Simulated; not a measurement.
# ZrHf3Si4Pd4, a composed functional: a self-consistent calculation at fixed positions

Program: an electronic-structure code (development build), plane waves with its own PAW datasets. The cell is a crystal's, with a point defect. It was generated, and needn't be a real material.

## Input

Lengths are in Å, energies in eV and positions fractional. Keys for the starting density, mixing and convergence are left out.

```yaml
crystal:
  lattice:
    - [6.646488, -0.029748, 0.272925]
    - [-0.017541, 3.776505, 0.037173]
    - [0.314258, 0.07259, 7.590499]
  atoms:
    - { symbol: Zr, position: [0.031499, 0.270639, 0.167826] }
    - { symbol: Hf, position: [0.467984, 0.720438, 0.682884] }
    - { symbol: Hf, position: [0.537432, 0.245738, 0.29822] }
    - { symbol: Hf, position: [0.949018, 0.702315, 0.832024] }
    - { symbol: Si, position: [0.797059, 0.241989, 0.601122] }
    - { symbol: Si, position: [0.717537, 0.698659, 0.120345] }
    - { symbol: Si, position: [0.280383, 0.265835, 0.879371] }
    - { symbol: Si, position: [0.238199, 0.740163, 0.371864] }
    - { symbol: Pd, position: [0.151071, 0.223748, 0.574216] }
    - { symbol: Pd, position: [0.365858, 0.795544, 0.066707] }
    - { symbol: Pd, position: [0.660875, 0.240851, 0.954858] }
    - { symbol: Pd, position: [0.859482, 0.694381, 0.429961] }
kpoints:
  mp_grid: { grid: [3, 5, 3], shift: [0.0, 0.0, 0.0] }
magnetization:
  spin_polarized: false
scf:
  occupations: { method: fermi_dirac, width: 0.036 }
  lower_state_search: "off"
hamiltonian:
  pseudopotentials: { kind: paw }
  xc:
    exchange: { pbe: { weight: 1.0, kappa: 0.89, mu: 0.1128 } }
    correlation: { pbe: { weight: 1.0, beta: 0.0418 } }
basis:
  ecutwfc: 420
```

## Result

- Free energy: -80975.0149 eV per cell, -6747.9179 eV per atom (its zero depends on the PAW datasets)
- Energy extrapolated to zero smearing: -80975.0037 eV per cell
- Valence electrons: 178
- k-points at the start of the run: 23
- Spin: not polarised

Electrons near each atom are the smooth valence density's integral over a sphere (radii in Å: Zr 1.40, Hf 1.40, Si 1.40, Pd 1.40). The spheres may overlap, only waves up to 11 Å⁻¹ are summed, and the values aren't ionic charges.

| Atom | Electrons |
|---|---|
| Zr 1 | 10.15 |
| Hf 2 | 24.00 |
| Hf 3 | 24.21 |
| Hf 4 | 24.08 |
| Si 5 | 4.04 |
| Si 6 | 4.33 |
| Si 7 | 3.88 |
| Si 8 | 3.79 |
| Pd 9 | 17.64 |
| Pd 10 | 17.78 |
| Pd 11 | 17.83 |
| Pd 12 | 17.76 |

Long-wave Fourier components of the smooth valence density, as its integral over the cell times exp(-iG·r), in electrons:

| h k l | d, Å | Re | Im |
|---|---|---|---|
| 0 0 1 | 7.570 | 1.16 | 8.63 |
| 1 0 0 | 6.629 | -13.4 | 7.07 |
| 1 0 1 | 5.205 | -1.28 | 18.5 |
| 1 0 -1 | 4.795 | -8.83 | -8.26 |
| 0 0 2 | 3.785 | -5.63 | 3.84 |
| 0 1 0 | 3.776 | -8.66 | 9.87 |
| 1 0 2 | 3.410 | -21.3 | 15.4 |
| 0 1 1 | 3.406 | -29.2 | -2.79 |
| 0 1 -1 | 3.352 | 36.3 | 8.82 |
| 2 0 0 | 3.315 | 35.9 | 9.55 |
| 1 -1 0 | 3.296 | -8.83 | -17.1 |
| 1 1 0 | 3.267 | -5.74 | 1.21 |
| 1 0 -2 | 3.176 | 46.1 | -15.3 |
| 2 0 1 | 3.133 | -11.1 | 9.07 |

This state isn't known to be the ground state.
